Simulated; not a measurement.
# NiAg2O2, a composed functional: a self-consistent calculation at fixed positions

Program: an electronic-structure code (development build), plane waves with its own PAW datasets. The cell is strained, with displaced atoms. It was generated, and needn't be a real material.

## Input

Lengths are in Å, energies in eV and positions fractional. Keys for the starting density, mixing and convergence are left out.

```yaml
crystal:
  lattice:
    - [2.943967, 0.009089, -0.036171]
    - [-1.464112, 2.493093, -0.001992]
    - [-1.568611, 0.764386, 7.813563]
  atoms:
    - { symbol: Ni, position: [0.939913, 0.950805, 0.995152], spin: 2.0 }
    - { symbol: Ag, position: [0.170021, 0.768017, 0.646843] }
    - { symbol: Ag, position: [0.767672, 0.168943, 0.357141] }
    - { symbol: O, position: [0.326638, 0.637559, 0.124569] }
    - { symbol: O, position: [0.653922, 0.350032, 0.845789] }
kpoints:
  mp_grid: { grid: [4, 4, 1], shift: [0, 0, 0] }
magnetization:
  spin_polarized: true
scf:
  occupations: { method: fermi_dirac }
hamiltonian:
  pseudopotentials: { kind: paw }
  xc:
    exchange: pbe
    correlation: pbe
    exx: { coeff: 0.217, omega: 0.217 }
basis:
  ecutwfc: 420
```

## Result

The hybrid ran on the mesh above. Its free energy and density were then corrected to a 7×7×3 mesh, by adding the change that a PBE run showed between the two meshes.

- Free energy: -22156.2220 eV per cell, -4431.2444 eV per atom (its zero depends on the PAW datasets)
- Valence electrons: 68
- k-points at the start of the run: 10
- Spin: collinear
- Total spin moment of the cell: about 1.0 μB

Electrons near each atom are the smooth valence density's integral over a sphere (radii in Å: Ni 1.38, Ag 1.40, O 0.95). The spheres may overlap, only waves up to 11 Å⁻¹ are summed, and the values aren't ionic charges. The spin moments are the program's own, from other spheres that don't overlap.

| Atom | Electrons | Spin moment, μB |
|---|---|---|
| Ni 1 | 18.25 | 1.12 |
| Ag 2 | 18.22 | -0.02 |
| Ag 3 | 18.09 | -0.01 |
| O 4 | 5.70 | 0.01 |
| O 5 | 5.71 | -0.05 |

Long-wave Fourier components of the smooth valence density, as the integral over the cell of the density times exp(-iG·r), in electrons:

| h k l | d, Å | Re | Im |
|---|---|---|---|
| 0 0 1 | 7.800 | 2.61 | 1.48 |
| 0 0 2 | 3.900 | 5.94 | 0.75 |
| 0 0 3 | 2.600 | 26.3 | -1.56 |
| 1 0 0 | 2.519 | 13.9 | 5.55 |
| 1 -1 -1 | 2.518 | 5.83 | 1.00 |
| 1 0 -1 | 2.500 | -5.95 | -0.16 |
| 0 1 0 | 2.487 | 13.3 | 4.82 |
| 1 -1 0 | 2.465 | -8.09 | 0.82 |
| 0 1 1 | 2.434 | -6.69 | 0.54 |
| 1 -1 -2 | 2.333 | 21.0 | 1.45 |
| 0 1 -1 | 2.310 | 15.0 | 5.95 |
| 1 0 1 | 2.307 | 14.8 | 5.60 |
| 1 0 -2 | 2.262 | 33.6 | 6.43 |
| 1 -1 1 | 2.213 | 32.9 | 1.23 |

This state isn't known to be the ground state. The atoms' spin moments are those before the correction to the finer mesh.
